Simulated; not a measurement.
# IrF5Ba, PBEsol: a self-consistent calculation at fixed positions

Program: an electronic-structure code (development build), plane waves with its own PAW datasets. The cell is a crystal's, with a point defect. It was generated, and needn't be a real material.

## Input

Lengths are in Å, energies in eV and positions fractional. Keys for the starting density, mixing and convergence are left out.

```yaml
crystal:
  lattice:
    - [3.838287, 2.216262, 2.519819]
    - [-3.837628, 2.215853, 2.519175]
    - [-2.5e-05, -4.432145, 2.519532]
  atoms:
    - { symbol: Ir, position: [0.003531, 0.958, 0.98218] }
    - { symbol: F, position: [0.246409, 0.339117, 0.940074] }
    - { symbol: F, position: [0.920259, 0.262847, 0.351688] }
    - { symbol: F, position: [0.348419, 0.914739, 0.277414] }
    - { symbol: F, position: [0.767664, 0.717078, 0.072505] }
    - { symbol: F, position: [0.038174, 0.769247, 0.711625] }
    - { symbol: Ba, position: [0.507638, 0.516161, 0.524537] }
kpoints:
  mp_grid: { grid: [4, 4, 4], shift: [0.5, 0.5, 0.5] }
magnetization:
  spin_polarized: false
scf:
  occupations: { method: fermi_dirac }
  lower_state_search: "off"
hamiltonian:
  pseudopotentials: { kind: paw }
  xc: pbesol
total_charge: -1
basis:
  ecutwfc: 420
```

## Result

- Free energy: -21655.4327 eV per cell, -3093.6332 eV per atom (its zero depends on the PAW datasets)
- Energy extrapolated to zero smearing: -21655.3239 eV per cell
- Valence electrons: 63
- k-points at the start of the run: 32
- Spin: not polarised

Electrons near each atom are the smooth valence density's integral over a sphere (radii in Å: Ir 1.40, F 0.96, Ba 1.40). The spheres may overlap, only waves up to 11 Å⁻¹ are summed, and the values aren't ionic charges.

| Atom | Electrons |
|---|---|
| Ir 1 | 17.38 |
| F 2 | 6.66 |
| F 3 | 6.65 |
| F 4 | 6.67 |
| F 5 | 6.86 |
| F 6 | 7.06 |
| Ba 7 | 7.32 |

Long-wave Fourier components of the smooth valence density, as its integral over the cell times exp(-iG·r), in electrons:

| h k l | d, Å | Re | Im |
|---|---|---|---|
| 1 0 0 | 4.992 | 16.4 | -3.69 |
| 0 0 1 | 4.992 | 12.7 | -3.37 |
| 0 1 0 | 4.991 | 8.06 | 8.11 |
| 1 0 -1 | 3.838 | 9.83 | -6.53 |
| 0 1 -1 | 3.838 | 14.9 | 8.88 |
| 1 -1 0 | 3.838 | 17.4 | -4.77 |
| 1 0 1 | 3.286 | 14.8 | 3.86 |
| 1 1 0 | 3.285 | 7.64 | -1.25 |
| 0 1 1 | 3.285 | 6.36 | 0.61 |
| 1 1 -1 | 3.043 | 11.2 | 5.07 |
| 1 -1 1 | 3.043 | 22.8 | 5.24 |
| 1 -1 -1 | 3.043 | 12.8 | -10.7 |
| 1 1 1 | 2.519 | -18.4 | 9.14 |
| 2 0 0 | 2.496 | 5.96 | 6.83 |

This state isn't known to be the ground state.
